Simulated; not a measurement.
# Co2N4C2, LDA +U with spin-orbit coupling: a self-consistent calculation at fixed positions

Program: an electronic-structure code (development build), plane waves with its own PAW datasets. The cell matches entry 4307548 of the Crystallography Open Database, at 1.036 times its volume per atom.

## Input

Lengths are in Å, energies in eV and positions fractional. Keys for the starting density, mixing and convergence are left out.

```yaml
crystal:
  lattice:
    - [1.625691, 2.815777, 0.0]
    - [-1.625691, 2.815777, 0.0]
    - [0.0, 0.0, 9.502571]
  atoms:
    - { symbol: Co, position: [0.0, 0.0, 0.5], spin: 3, spin_axis: [0.0, 0.0, 1.0] }
    - { symbol: Co, position: [0.0, 0.0, 0.0], spin: -3, spin_axis: [0.0, 0.0, 1.0] }
    - { symbol: "N", position: [0.6667, 0.6666, 0.3805] }
    - { symbol: "N", position: [0.3334, 0.3333, 0.8805] }
    - { symbol: "N", position: [0.6667, 0.6666, 0.1195] }
    - { symbol: "N", position: [0.3333, 0.3333, 0.6195] }
    - { symbol: C, position: [0.6667, 0.6666, 0.25] }
    - { symbol: C, position: [0.3334, 0.3333, 0.75] }
kpoints:
  mp_grid: { grid: [6, 6, 2], shift: [0.0, 0.0, 0.0] }
magnetization:
  noncollinear: true
  spin_orbit: true
scf:
  occupations: { method: fermi_dirac }
hamiltonian:
  pseudopotentials: { kind: paw_fr }
  xc: lda
  hubbard:
    projectors: all-electron-ortho-atomic
    sites: [{ species: Co, l: d, u_eff: 5.72 }]
basis:
  ecutwfc: 420
```

## Result

- Free energy: -12100.9694 eV per cell, -1512.6212 eV per atom (its zero depends on the PAW datasets)
- Energy extrapolated to zero smearing: -12100.9694 eV per cell
- Valence electrons: 62
- k-points at the start of the run: 72
- Spin: spinor wavefunctions
- Total spin moment of the cell: about (0.0, 0.0, 0.0) μB

Electrons near each atom are the smooth valence density's integral over a sphere (radii in Å: Co 1.39, N 1.02, C 1.06). The spheres may overlap, only waves up to 11 Å⁻¹ are summed, and the values aren't ionic charges. The spin moments are the program's own, under a smooth weight round each atom that overlaps its neighbours', so an atom can show some of a neighbour's spin and they needn't add up to the total.

| Atom | Electrons | Spin moment (x, y, z), μB |
|---|---|---|
| Co 1 | 16.27 | 0.00, 0.00, 2.51 |
| Co 2 | 16.27 | 0.00, 0.00, -2.51 |
| N 3 | 5.32 | 0.00, 0.00, 0.14 |
| N 4 | 5.32 | 0.00, 0.00, -0.14 |
| N 5 | 5.32 | 0.00, 0.00, -0.14 |
| N 6 | 5.32 | 0.00, 0.00, 0.14 |
| C 7 | 5.13 | 0.00, 0.00, 0.00 |
| C 8 | 5.13 | 0.00, 0.00, 0.00 |

Eigenvalues of the Hubbard occupation matrices (spin and orbital together):

- Co 1 3d: 0.03 0.16 0.16 0.99 0.99 0.99 0.99 1.00 1.00 1.00
- Co 2 3d: 0.03 0.16 0.16 0.99 0.99 0.99 0.99 1.00 1.00 1.00

Long-wave Fourier components of the smooth valence density, as the integral over the cell of the density times exp(-iG·r), in electrons:

| h k l | d, Å | Re | Im |
|---|---|---|---|
| 0 0 2 | 4.751 | 24.6 | 0.00 |
| 0 1 0 | 2.816 | 15.6 | 0.00 |
| 1 0 0 | 2.816 | 15.6 | 0.00 |
| 1 1 0 | 2.816 | 15.6 | 0.00 |
| 1 0 1 | 2.700 | 10.6 | 0.00 |
| 1 0 -1 | 2.700 | -10.6 | 0.00 |
| 0 1 1 | 2.700 | 10.6 | 0.00 |
| 0 1 -1 | 2.700 | -10.6 | 0.00 |
| 1 1 1 | 2.700 | -10.6 | 0.00 |
| 1 1 -1 | 2.700 | 10.6 | 0.00 |
| 0 1 2 | 2.422 | 23.3 | 0.00 |
| 0 1 -2 | 2.422 | 23.3 | 0.00 |
| 1 0 2 | 2.422 | 23.3 | 0.00 |
| 1 0 -2 | 2.422 | 23.3 | 0.00 |

This state isn't known to be the ground state.
